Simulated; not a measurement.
# Ga4Te8Lu2, a composed functional: a self-consistent calculation at fixed positions

Program: an electronic-structure code (development build), plane waves with its own PAW datasets. The cell is a known structure type with other elements put in, then strained and with its atoms displaced. It was generated, and needn't be a real material.

## Input

Lengths are in Å, energies in eV and positions fractional. Keys for the starting density, mixing and convergence are left out.

```yaml
crystal:
  lattice:
    - [3.318091, 5.560221, -0.035725]
    - [3.253444, -5.522727, 0.054135]
    - [-0.031778, 0.089961, -11.188885]
  atoms:
    - { symbol: Ga, position: [0.253956, 0.758758, 0.013495] }
    - { symbol: Ga, position: [0.731718, 0.243306, 0.00393] }
    - { symbol: Ga, position: [0.775544, 0.271765, 0.50101] }
    - { symbol: Ga, position: [0.26921, 0.784667, 0.487067] }
    - { symbol: Te, position: [0.49354, 0.023065, 0.66723] }
    - { symbol: Te, position: [0.022401, 0.516581, 0.836871] }
    - { symbol: Te, position: [0.455829, 0.994415, 0.324593] }
    - { symbol: Te, position: [0.980119, 0.444126, 0.172365] }
    - { symbol: Te, position: [0.644308, 0.831349, 0.001838] }
    - { symbol: Te, position: [0.336903, 0.174201, 0.985986] }
    - { symbol: Te, position: [0.810907, 0.663332, 0.510835] }
    - { symbol: Te, position: [0.193751, 0.318489, 0.505707] }
    - { symbol: Lu, position: [0.542778, 0.522268, 0.775119] }
    - { symbol: Lu, position: [0.496261, 0.499894, 0.243124] }
kpoints:
  mp_grid: { grid: [3, 3, 2], shift: [0.0, 0.5, 0.0] }
magnetization:
  spin_polarized: false
scf:
  occupations: { method: fermi_dirac, width: 0.0674 }
  lower_state_search: "off"
hamiltonian:
  pseudopotentials: { kind: paw }
  xc: { exchange: { rpw86: 0.45, rpbe: 0.55 }, correlation: pbesol }
basis:
  ecutwfc: 420
```

## Result

- Free energy: -100937.8199 eV per cell, -7209.8443 eV per atom (its zero depends on the PAW datasets)
- Energy extrapolated to zero smearing: -100937.7669 eV per cell
- Valence electrons: 230
- k-points at the start of the run: 10
- Spin: not polarised

Electrons near each atom are the smooth valence density's integral over a sphere (radii in Å: Ga 1.40, Te 1.40, Lu 1.40). The spheres may overlap, only waves up to 11 Å⁻¹ are summed, and the values aren't ionic charges.

| Atom | Electrons |
|---|---|
| Ga 1 | 12.51 |
| Ga 2 | 12.59 |
| Ga 3 | 12.27 |
| Ga 4 | 12.41 |
| Te 5 | 14.26 |
| Te 6 | 14.26 |
| Te 7 | 14.33 |
| Te 8 | 14.27 |
| Te 9 | 14.40 |
| Te 10 | 14.36 |
| Te 11 | 14.24 |
| Te 12 | 14.16 |
| Lu 13 | 22.67 |
| Lu 14 | 22.61 |

Long-wave Fourier components of the smooth valence density, as its integral over the cell times exp(-iG·r), in electrons:

| h k l | d, Å | Re | Im |
|---|---|---|---|
| 0 0 1 | 11.188 | 5.35 | -0.61 |
| 1 0 0 | 5.681 | -49.3 | -0.38 |
| 0 1 0 | 5.623 | -40.4 | -2.81 |
| 0 0 2 | 5.594 | 27.9 | 3.40 |
| 1 -1 0 | 5.541 | -25.3 | -6.82 |
| 1 0 1 | 5.072 | -12.1 | 2.47 |
| 1 0 -1 | 5.059 | 1.37 | 1.26 |
| 0 1 -1 | 5.051 | -0.76 | 1.26 |
| 0 1 1 | 4.998 | -7.83 | -0.23 |
| 1 -1 1 | 4.997 | 4.34 | 8.83 |
| 1 -1 -1 | 4.933 | -7.57 | 2.26 |
| 1 0 2 | 3.993 | 38.6 | -7.50 |
| 0 1 -2 | 3.992 | 43.4 | 2.54 |
| 1 0 -2 | 3.979 | 26.0 | 1.30 |

This state isn't known to be the ground state.
